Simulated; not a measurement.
# C2Cs2Pd, PBE: a self-consistent calculation at fixed positions

Program: an electronic-structure code (development build), plane waves with its own PAW datasets. The cell is a known structure type with other elements put in, then strained and with its atoms displaced. It was generated, and needn't be a real material.

## Input

Lengths are in Å, energies in eV and positions fractional. Keys for the starting density, mixing and convergence are left out.

```yaml
crystal:
  lattice:
    - [2.555162, 4.845023, -0.063226]
    - [-2.74596, 4.95518, -0.092519]
    - [0.028915, -0.088757, 5.298791]
  atoms:
    - { symbol: C, position: [0.034348, 0.958196, 0.360508] }
    - { symbol: C, position: [0.020232, 0.967316, 0.636622] }
    - { symbol: Cs, position: [0.318131, 0.346095, 0.281687] }
    - { symbol: Cs, position: [0.647216, 0.690196, 0.726073] }
    - { symbol: Pd, position: [0.005775, 0.976127, 0.976126] }
kpoints:
  mp_grid: { grid: [4, 4, 4], shift: [0.0, 0.0, 0.0] }
magnetization:
  spin_polarized: true
scf:
  occupations: { method: fermi_dirac, width: 0.0498 }
hamiltonian:
  pseudopotentials: { kind: paw }
  xc: pbe
basis:
  ecutwfc: 420
```

## Result

- Free energy: -18814.6090 eV per cell, -3762.9218 eV per atom (its zero depends on the PAW datasets)
- Energy extrapolated to zero smearing: -18814.6090 eV per cell
- Valence electrons: 44
- k-points at the start of the run: 36
- Spin: collinear, with every site's spin moment under 0.01 μB

Electrons near each atom are the smooth valence density's integral over a sphere (radii in Å: C 1.06, Cs 1.40, Pd 1.40). The spheres may overlap, only waves up to 11 Å⁻¹ are summed, and the values aren't ionic charges.

| Atom | Electrons |
|---|---|
| C 1 | 3.85 |
| C 2 | 4.06 |
| Cs 3 | 6.71 |
| Cs 4 | 6.72 |
| Pd 5 | 17.78 |

Long-wave Fourier components of the smooth valence density, as its integral over the cell times exp(-iG·r), in electrons:

| h k l | d, Å | Re | Im |
|---|---|---|---|
| 0 0 1 | 5.296 | 8.83 | 2.33 |
| 1 1 0 | 4.895 | 15.9 | 2.18 |
| 0 1 0 | 4.739 | 16.1 | 4.37 |
| 1 0 0 | 4.583 | 15.8 | -2.24 |
| 1 1 -1 | 3.654 | 3.45 | -0.80 |
| 0 1 -1 | 3.576 | 17.3 | -1.47 |
| 1 1 1 | 3.538 | 16.5 | 2.95 |
| 0 1 1 | 3.489 | 2.97 | 3.84 |
| 1 0 -1 | 3.477 | 16.8 | -0.88 |
| 1 0 1 | 3.455 | 3.32 | 1.57 |
| 1 2 0 | 2.829 | 19.9 | 3.52 |
| 2 1 0 | 2.730 | 19.4 | 0.87 |
| 1 -1 0 | 2.649 | 18.0 | -2.50 |
| 0 0 2 | 2.648 | 5.19 | 3.38 |

This state isn't known to be the ground state.
